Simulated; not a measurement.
# BiRbF6, r2SCAN with spin-orbit coupling: a self-consistent calculation at fixed positions

Program: an electronic-structure code (development build), plane waves with its own PAW datasets. The cell matches entry 1527498 of the Crystallography Open Database, at 1.038 times its volume per atom.

## Input

Lengths are in Å, energies in eV and positions fractional. Keys for the starting density, mixing and convergence are left out.

```yaml
crystal:
  lattice:
    - [3.903961, 2.25395, 2.662378]
    - [-3.903961, 2.25395, 2.662378]
    - [0.0, -4.507911, 2.662378]
  atoms:
    - { symbol: Bi, position: [0.0, 0.0, 0.0] }
    - { symbol: Rb, position: [0.5, 0.5, 0.5] }
    - { symbol: F, position: [0.716, 0.789, 0.103] }
    - { symbol: F, position: [0.103, 0.716, 0.789] }
    - { symbol: F, position: [0.789, 0.103, 0.716] }
    - { symbol: F, position: [0.284, 0.211, 0.897] }
    - { symbol: F, position: [0.897, 0.284, 0.211] }
    - { symbol: F, position: [0.211, 0.897, 0.284] }
kpoints:
  mp_grid: { grid: [4, 4, 4], shift: [0.0, 0.0, 0.0] }
magnetization:
  noncollinear: true
  spin_orbit: true
scf:
  occupations: { method: fermi_dirac }
hamiltonian:
  pseudopotentials: { kind: paw_fr }
  xc: r2scan
basis:
  ecutwfc: 500
```

## Result

- Free energy: -20510.0907 eV per cell, -2563.7613 eV per atom (its zero depends on the PAW datasets)
- Energy extrapolated to zero smearing: -20510.0907 eV per cell
- Valence electrons: 66
- k-points at the start of the run: 14
- Spin: spinor wavefunctions, with every site's spin moment under 0.01 μB

Electrons near each atom are the smooth valence density's integral over a sphere (radii in Å: Bi 1.40, Rb 1.40, F 0.96). The spheres may overlap, only waves up to 11 Å⁻¹ are summed, and the values aren't ionic charges.

| Atom | Electrons |
|---|---|
| Bi 1 | 13.98 |
| Rb 2 | 7.43 |
| F 3 | 6.78 |
| F 4 | 6.78 |
| F 5 | 6.78 |
| F 6 | 6.78 |
| F 7 | 6.78 |
| F 8 | 6.78 |

Long-wave Fourier components of the smooth valence density, as its integral over the cell times exp(-iG·r), in electrons:

| h k l | d, Å | Re | Im |
|---|---|---|---|
| 0 0 1 | 5.161 | 15.5 | 0.00 |
| 0 1 0 | 5.161 | 15.5 | 0.00 |
| 1 0 0 | 5.161 | 15.5 | 0.00 |
| 0 1 -1 | 3.904 | 11.9 | 0.00 |
| 1 0 -1 | 3.904 | 11.9 | 0.00 |
| 1 -1 0 | 3.904 | 11.9 | 0.00 |
| 0 1 1 | 3.439 | 15.9 | 0.00 |
| 1 0 1 | 3.439 | 15.9 | 0.00 |
| 1 1 0 | 3.439 | 15.9 | 0.00 |
| 1 1 -1 | 3.114 | 10.5 | 0.00 |
| 1 -1 1 | 3.114 | 10.5 | 0.00 |
| 1 -1 -1 | 3.114 | 10.5 | 0.00 |
| 1 1 1 | 2.662 | -20.6 | 0.00 |
| 0 0 2 | 2.580 | -5.29 | 0.00 |

This state isn't known to be the ground state.
